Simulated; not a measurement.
# Bi2H2I8, r2SCAN: a self-consistent calculation at fixed positions

Program: an electronic-structure code (development build), plane waves with its own PAW datasets. The cell is a known structure type with other elements put in, at an estimated volume. It was generated, and needn't be a real material.

## Input

Lengths are in Å, energies in eV and positions fractional. Keys for the starting density, mixing and convergence are left out.

```yaml
crystal:
  lattice:
    - [0.0, 6.856415, 0.0]
    - [6.856415, 0.0, 0.0]
    - [3.428207, 3.428207, -7.895674]
  atoms:
    - { symbol: Bi, position: [0.5, 0.5, 0.0] }
    - { symbol: Bi, position: [0.25, 0.75, 0.5] }
    - { symbol: H, position: [0.0, 0.0, 0.0] }
    - { symbol: H, position: [0.75, 0.25, 0.5] }
    - { symbol: I, position: [0.229, 0.293, 0.84] }
    - { symbol: I, position: [0.043, 0.181, 0.34] }
    - { symbol: I, position: [0.931, 0.867, 0.84] }
    - { symbol: I, position: [0.617, 0.479, 0.34] }
    - { symbol: I, position: [0.521, 0.957, 0.66] }
    - { symbol: I, position: [0.707, 0.069, 0.16] }
    - { symbol: I, position: [0.819, 0.383, 0.66] }
    - { symbol: I, position: [0.133, 0.771, 0.16] }
kpoints:
  mp_grid: { grid: [3, 3, 3], shift: [0.0, 0.0, 0.5] }
magnetization:
  spin_polarized: false
scf:
  occupations: { method: fermi_dirac }
  lower_state_search: "off"
hamiltonian:
  pseudopotentials: { kind: paw }
  xc: r2scan
basis:
  ecutwfc: 500
```

## Result

- Free energy: -85076.1967 eV per cell, -7089.6831 eV per atom (its zero depends on the PAW datasets)
- Energy extrapolated to zero smearing: -85076.1890 eV per cell
- Valence electrons: 168
- k-points at the start of the run: 6
- Spin: not polarised

Electrons near each atom are the smooth valence density's integral over a sphere (radii in Å: Bi 1.40, H 0.66, I 1.40). The spheres may overlap, only waves up to 11 Å⁻¹ are summed, and the values aren't ionic charges.

| Atom | Electrons |
|---|---|
| Bi 1 | 12.45 |
| Bi 2 | 12.45 |
| H 3 | 0.50 |
| H 4 | 0.50 |
| I 5 | 15.07 |
| I 6 | 15.07 |
| I 7 | 15.07 |
| I 8 | 15.07 |
| I 9 | 15.07 |
| I 10 | 15.07 |
| I 11 | 15.07 |
| I 12 | 15.07 |

Long-wave Fourier components of the smooth valence density, as its integral over the cell times exp(-iG·r), in electrons:

| h k l | d, Å | Re | Im |
|---|---|---|---|
| 0 1 1 | 6.289 | 4.64 | 4.64 |
| 1 0 1 | 6.289 | 4.64 | -4.64 |
| 0 1 0 | 6.289 | 4.64 | -4.64 |
| 1 0 0 | 6.289 | 4.64 | 4.64 |
| 0 1 2 | 4.175 | 1.03 | -1.03 |
| 0 1 -1 | 4.175 | 1.03 | 1.03 |
| 1 0 2 | 4.175 | 1.03 | 1.03 |
| 1 0 -1 | 4.175 | 1.03 | -1.03 |
| 1 1 2 | 4.131 | 28.9 | 0.00 |
| 1 1 0 | 4.131 | 28.9 | 0.00 |
| 1 -1 1 | 4.131 | 28.9 | 0.00 |
| 1 -1 -1 | 4.131 | 28.9 | 0.00 |
| 0 0 2 | 3.948 | -20.8 | 0.00 |
| 0 2 1 | 3.428 | -34.7 | 0.00 |

This state isn't known to be the ground state.
